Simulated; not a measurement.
# Co4As4, PBE0: a self-consistent calculation at fixed positions

Program: an electronic-structure code (development build), plane waves with its own PAW datasets. The cell is a known structure type with other elements put in, at an estimated volume. It was generated, and needn't be a real material.

## Input

Lengths are in Å, energies in eV and positions fractional. Keys for the starting density, mixing and convergence are left out.

```yaml
crystal:
  lattice:
    - [5.573608, 0.0, 0.0]
    - [0.0, 3.550448, 0.0]
    - [0.0, 0.0, 5.950471]
  atoms:
    - { symbol: Co, position: [0.05, 0.25, 0.21] }
    - { symbol: Co, position: [0.45, 0.75, 0.71] }
    - { symbol: Co, position: [0.55, 0.25, 0.29] }
    - { symbol: Co, position: [0.95, 0.75, 0.79] }
    - { symbol: As, position: [0.21, 0.25, 0.58] }
    - { symbol: As, position: [0.29, 0.75, 0.08] }
    - { symbol: As, position: [0.71, 0.25, 0.92] }
    - { symbol: As, position: [0.79, 0.75, 0.42] }
kpoints:
  mp_grid: { grid: [2, 4, 2], shift: [0, 0, 0] }
magnetization:
  spin_polarized: false
scf:
  occupations: { method: fermi_dirac }
hamiltonian:
  pseudopotentials: { kind: paw }
  xc: pbe0
basis:
  ecutwfc: 420
```

## Result

The hybrid ran on the mesh above. Its free energy and density were then corrected to a 3×5×3 mesh, by adding the change that a PBE run showed between the two meshes.

- Free energy: -39924.8564 eV per cell, -4990.6071 eV per atom (its zero depends on the PAW datasets)
- Valence electrons: 128
- k-points at the start of the run: 12
- Spin: not polarised

Electrons near each atom are the smooth valence density's integral over a sphere (radii in Å: Co 1.39, As 1.40). The spheres may overlap, only waves up to 11 Å⁻¹ are summed, and the values aren't ionic charges.

| Atom | Electrons |
|---|---|
| Co 1 | 16.91 |
| Co 2 | 16.91 |
| Co 3 | 16.91 |
| Co 4 | 16.91 |
| As 5 | 14.19 |
| As 6 | 14.19 |
| As 7 | 14.19 |
| As 8 | 14.19 |

Long-wave Fourier components of the smooth valence density, as its integral over the cell times exp(-iG·r), in electrons:

| h k l | d, Å | Re | Im |
|---|---|---|---|
| 1 0 1 | 4.068 | 3.24 | 0.00 |
| 1 0 -1 | 4.068 | 3.24 | 0.00 |
| 0 1 1 | 3.049 | -29.9 | 0.00 |
| 0 1 -1 | 3.049 | 29.9 | 0.00 |
| 0 0 2 | 2.975 | -22.9 | 0.00 |
| 2 0 0 | 2.787 | 5.81 | 0.00 |
| 1 1 1 | 2.675 | 27.6 | 0.00 |
| 1 1 -1 | 2.675 | 27.6 | 0.00 |
| 1 -1 1 | 2.675 | -27.6 | 0.00 |
| 1 -1 -1 | 2.675 | -27.6 | 0.00 |
| 1 0 2 | 2.625 | -36.8 | 0.00 |
| 1 0 -2 | 2.625 | 36.8 | 0.00 |
| 2 0 1 | 2.524 | -18.1 | 0.00 |
| 2 0 -1 | 2.524 | 18.1 | 0.00 |

This state isn't known to be the ground state.
